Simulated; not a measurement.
# K2ScF6Na, r2SCAN: a self-consistent calculation at fixed positions

Program: an electronic-structure code (development build), plane waves with its own PAW datasets. The cell is strained, with displaced atoms. It was generated, and needn't be a real material.

## Input

Lengths are in Å, energies in eV and positions fractional. Keys for the starting density, mixing and convergence are left out.

```yaml
crystal:
  lattice:
    - [0.112313, 4.235771, 4.303809]
    - [4.285257, 0.125136, 4.290986]
    - [4.244814, 4.182505, 0.165578]
  atoms:
    - { symbol: K, position: [0.238627, 0.217285, 0.324175] }
    - { symbol: K, position: [0.71681, 0.753165, 0.771832] }
    - { symbol: Sc, position: [0.013808, 0.019612, 0.983036] }
    - { symbol: F, position: [0.770643, 0.209976, 0.245575] }
    - { symbol: F, position: [0.264592, 0.742576, 0.247574] }
    - { symbol: F, position: [0.210172, 0.789047, 0.772793] }
    - { symbol: F, position: [0.711252, 0.232573, 0.817428] }
    - { symbol: F, position: [0.203277, 0.291326, 0.733897] }
    - { symbol: F, position: [0.781598, 0.74258, 0.255771] }
    - { symbol: Na, position: [0.539009, 0.504828, 0.458582] }
kpoints:
  mp_grid: { grid: [4, 4, 4], shift: [0.5, 0.5, 0.0] }
magnetization:
  spin_polarized: false
scf:
  occupations: { method: fermi_dirac, width: 0.0518 }
  lower_state_search: "off"
hamiltonian:
  pseudopotentials: { kind: paw }
  xc: r2scan
basis:
  ecutwfc: 500
```

## Result

- Free energy: -11590.1534 eV per cell, -1159.0153 eV per atom (its zero depends on the PAW datasets)
- Energy extrapolated to zero smearing: -11590.1534 eV per cell
- Valence electrons: 80
- k-points at the start of the run: 32
- Spin: not polarised

Electrons near each atom are the smooth valence density's integral over a sphere (radii in Å: K 1.40, Sc 1.40, F 0.96, Na 1.40). The spheres may overlap, only waves up to 11 Å⁻¹ are summed, and the values aren't ionic charges.

| Atom | Electrons |
|---|---|
| K 1 | 7.84 |
| K 2 | 7.82 |
| Sc 3 | 10.48 |
| F 4 | 6.79 |
| F 5 | 6.75 |
| F 6 | 6.79 |
| F 7 | 6.76 |
| F 8 | 6.77 |
| F 9 | 6.75 |
| Na 10 | 8.72 |

Long-wave Fourier components of the smooth valence density, as its integral over the cell times exp(-iG·r), in electrons:

| h k l | d, Å | Re | Im |
|---|---|---|---|
| 1 1 1 | 4.992 | 6.52 | -0.88 |
| 1 0 0 | 4.819 | 3.29 | 1.19 |
| 0 1 0 | 4.797 | 3.64 | -0.33 |
| 0 0 1 | 4.737 | 1.60 | -1.19 |
| 1 1 0 | 4.210 | 14.6 | -3.14 |
| 0 1 1 | 4.206 | 15.6 | 2.37 |
| 1 0 1 | 4.143 | 14.9 | 4.87 |
| 1 2 1 | 3.030 | 12.8 | 0.22 |
| 2 1 1 | 3.017 | 12.4 | -1.97 |
| 1 1 2 | 2.976 | 11.2 | 1.49 |
| 1 -1 0 | 2.928 | 11.5 | 0.28 |
| 1 0 -1 | 2.924 | 9.16 | 1.20 |
| 0 1 -1 | 2.893 | 10.9 | -0.50 |
| 2 2 1 | 2.595 | -3.71 | 0.10 |

This state isn't known to be the ground state.
